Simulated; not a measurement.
# GeCr4, PBE: a self-consistent calculation at fixed positions

Program: an electronic-structure code (development build), plane waves with its own PAW datasets. The system is an isolated atom, molecule or cluster in a periodic box.

## Input

Lengths are in Å, energies in eV and positions fractional. Keys for the starting density, mixing and convergence are left out.

```yaml
crystal:
  lattice:
    - [10.72875, 0.0, 0.0]
    - [0.0, 10.103511, 0.0]
    - [0.0, 0.0, 11.632061]
  atoms:
    - { symbol: Ge, position: [0.553166023, 0.514827654, 0.493880871] }
    - { symbol: Cr, position: [0.394419064, 0.379716028, 0.570491951] }
    - { symbol: Cr, position: [0.642412652, 0.430965294, 0.670181823] }
    - { symbol: Cr, position: [0.438612992, 0.426502201, 0.329818177] }
    - { symbol: Cr, position: [0.357587348, 0.620283972, 0.421854117] }
kpoints:
  mp_grid: { grid: [1, 1, 1], shift: [0.0, 0.0, 0.0] }
magnetization:
  spin_polarized: false
scf:
  occupations: { method: gaussian, width: 0.1961 }
  lower_state_search: "off"
hamiltonian:
  pseudopotentials: { kind: paw }
  xc: pbe
basis:
  ecutwfc: 420
```

## Result

- Free energy: -17785.4070 eV per cell, -3557.0814 eV per atom (its zero depends on the PAW datasets)
- Energy extrapolated to zero smearing: -17785.1163 eV per cell
- Valence electrons: 70
- k-points at the start of the run: 1
- Spin: not polarised

Electrons near each atom are the smooth valence density's integral over a sphere (radii in Å: Ge 1.40, Cr 1.40). The spheres may overlap, only waves up to 11 Å⁻¹ are summed, and the values aren't ionic charges.

| Atom | Electrons |
|---|---|
| Ge 1 | 13.09 |
| Cr 2 | 12.89 |
| Cr 3 | 12.83 |
| Cr 4 | 13.02 |
| Cr 5 | 12.98 |

Long-wave Fourier components of the smooth valence density, as its integral over the cell times exp(-iG·r), in electrons:

| h k l | d, Å | Re | Im |
|---|---|---|---|
| 0 0 1 | 11.632 | -50.9 | -1.10 |
| 1 0 0 | 10.729 | -52.8 | -8.81 |
| 0 1 0 | 10.104 | -57.2 | -10.3 |
| 1 0 1 | 7.886 | 24.5 | 12.4 |
| 1 0 -1 | 7.886 | 53.1 | 6.00 |
| 0 1 1 | 7.628 | 49.1 | 5.42 |
| 0 1 -1 | 7.628 | 33.7 | 3.65 |
| 1 1 0 | 7.355 | 46.7 | 13.2 |
| 1 -1 0 | 7.355 | 40.7 | -4.68 |
| 1 1 1 | 6.217 | -25.4 | -12.2 |
| 1 1 -1 | 6.217 | -41.9 | -6.62 |
| 1 -1 1 | 6.217 | -14.2 | -3.58 |
| 1 -1 -1 | 6.217 | -46.5 | 2.35 |
| 0 0 2 | 5.816 | 14.2 | 1.78 |

This state isn't known to be the ground state.
